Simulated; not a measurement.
# MgTl, PBEsol: a self-consistent calculation at fixed positions

Program: an electronic-structure code (development build), plane waves with its own PAW datasets. The cell is strained, with displaced atoms. It was generated, and needn't be a real material.

## Input

Lengths are in Å, energies in eV and positions fractional. Keys for the starting density, mixing and convergence are left out.

```yaml
crystal:
  lattice:
    - [3.560538, 0.003956, 0.004561]
    - [0.003956, 3.556012, -0.004664]
    - [0.004561, -0.004664, 3.589436]
  atoms:
    - { symbol: Mg, position: [0.014155, 0.996431, 0.014279] }
    - { symbol: Tl, position: [0.518135, 0.538964, 0.468332] }
kpoints:
  mp_grid: { grid: [5, 5, 5], shift: [0.0, 0.0, 0.5] }
magnetization:
  spin_polarized: false
scf:
  occupations: { method: fermi_dirac }
  lower_state_search: "off"
hamiltonian:
  pseudopotentials: { kind: paw }
  xc: pbesol
basis:
  ecutwfc: 420
```

## Result

- Free energy: -13207.8410 eV per cell, -6603.9205 eV per atom (its zero depends on the PAW datasets)
- Energy extrapolated to zero smearing: -13207.8299 eV per cell
- Valence electrons: 23
- k-points at the start of the run: 63
- Spin: not polarised

Electrons near each atom are the smooth valence density's integral over a sphere (radii in Å: Mg 1.40, Tl 1.40). The spheres may overlap, only waves up to 11 Å⁻¹ are summed, and the values aren't ionic charges.

| Atom | Electrons |
|---|---|
| Mg 1 | 8.86 |
| Tl 2 | 11.40 |

Long-wave Fourier components of the smooth valence density, as its integral over the cell times exp(-iG·r), in electrons:

| h k l | d, Å | Re | Im |
|---|---|---|---|
| 0 0 1 | 3.589 | -0.47 | -2.32 |
| 1 0 0 | 3.561 | -0.57 | 0.26 |
| 0 1 0 | 3.556 | -0.34 | 2.16 |
| 1 0 1 | 2.531 | 11.9 | -0.69 |
| 0 1 -1 | 2.530 | 11.5 | -1.64 |
| 1 0 -1 | 2.525 | 11.8 | -1.69 |
| 0 1 1 | 2.523 | 12.0 | -0.69 |
| 1 1 0 | 2.519 | 11.6 | -2.36 |
| 1 -1 0 | 2.513 | 11.9 | -0.01 |
| 1 -1 1 | 2.062 | 1.98 | -2.46 |
| 1 1 -1 | 2.062 | 2.49 | 2.25 |
| 1 1 1 | 2.062 | 1.87 | -0.28 |
| 1 -1 -1 | 2.055 | 1.91 | 0.14 |
| 0 0 2 | 1.795 | 8.03 | 0.21 |

This state isn't known to be the ground state.
